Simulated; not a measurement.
# C2NH7, PBE: a self-consistent calculation at fixed positions

Program: an electronic-structure code (development build), plane waves with its own PAW datasets. The system is an isolated atom, molecule or cluster in a periodic box.

## Input

Lengths are in Å, energies in eV and positions fractional. Keys for the starting density, mixing and convergence are left out.

```yaml
crystal:
  lattice:
    - [12.600893, 0.0, 0.0]
    - [0.0, 12.76738, 0.0]
    - [0.0, 0.0, 12.331708]
  atoms:
    - { symbol: C, position: [0.44923228, 0.53685553, 0.559002506] }
    - { symbol: C, position: [0.459914578, 0.518977868, 0.435112216] }
    - { symbol: "N", position: [0.550990998, 0.445883081, 0.41217405] }
    - { symbol: H, position: [0.393421435, 0.480277101, 0.589235926] }
    - { symbol: H, position: [0.414673351, 0.615113731, 0.571329939] }
    - { symbol: H, position: [0.523725072, 0.536806284, 0.601515919] }
    - { symbol: H, position: [0.488625595, 0.591968317, 0.40062309] }
    - { symbol: H, position: [0.389971509, 0.496286755, 0.398484081] }
    - { symbol: H, position: [0.610028491, 0.456989893, 0.454171265] }
    - { symbol: H, position: [0.52521179, 0.384886269, 0.456280228] }
kpoints:
  mp_grid: { grid: [1, 1, 1], shift: [0.0, 0.0, 0.0] }
magnetization:
  spin_polarized: false
scf:
  occupations: { method: cold, width: 0.1041 }
  lower_state_search: "off"
hamiltonian:
  pseudopotentials: { kind: paw }
  xc: pbe
basis:
  ecutwfc: 420
```

## Result

- Free energy: -997.8853 eV per cell, -99.7885 eV per atom (its zero depends on the PAW datasets)
- Energy extrapolated to zero smearing: -997.8853 eV per cell
- Valence electrons: 20
- k-points at the start of the run: 1
- Spin: not polarised

Electrons near each atom are the smooth valence density's integral over a sphere (radii in Å: C 1.06, N 1.02, H 0.66). The spheres may overlap, only waves up to 11 Å⁻¹ are summed, and the values aren't ionic charges.

| Atom | Electrons |
|---|---|
| C 1 | 4.64 |
| C 2 | 4.69 |
| N 3 | 5.54 |
| H 4 | 0.90 |
| H 5 | 0.87 |
| H 6 | 0.89 |
| H 7 | 0.90 |
| H 8 | 0.96 |
| H 9 | 1.19 |
| H 10 | 1.01 |

Long-wave Fourier components of the smooth valence density, as its integral over the cell times exp(-iG·r), in electrons:

| h k l | d, Å | Re | Im |
|---|---|---|---|
| 0 1 0 | 12.767 | -18.4 | 0.05 |
| 1 0 0 | 12.601 | -18.1 | -1.47 |
| 0 0 1 | 12.332 | -17.1 | -2.99 |
| 1 1 0 | 8.969 | 18.0 | 1.35 |
| 1 -1 0 | 8.969 | 15.2 | 1.47 |
| 0 1 1 | 8.870 | 14.4 | 2.66 |
| 0 1 -1 | 8.870 | 17.1 | -2.82 |
| 1 0 1 | 8.813 | 16.7 | 4.10 |
| 1 0 -1 | 8.813 | 14.3 | -1.46 |
| 1 1 1 | 7.253 | -15.3 | -3.95 |
| 1 1 -1 | 7.253 | -15.7 | 1.60 |
| 1 -1 1 | 7.253 | -15.3 | -3.64 |
| 1 -1 -1 | 7.253 | -10.8 | 0.95 |
| 0 2 0 | 6.384 | 14.2 | -0.02 |

This state isn't known to be the ground state.
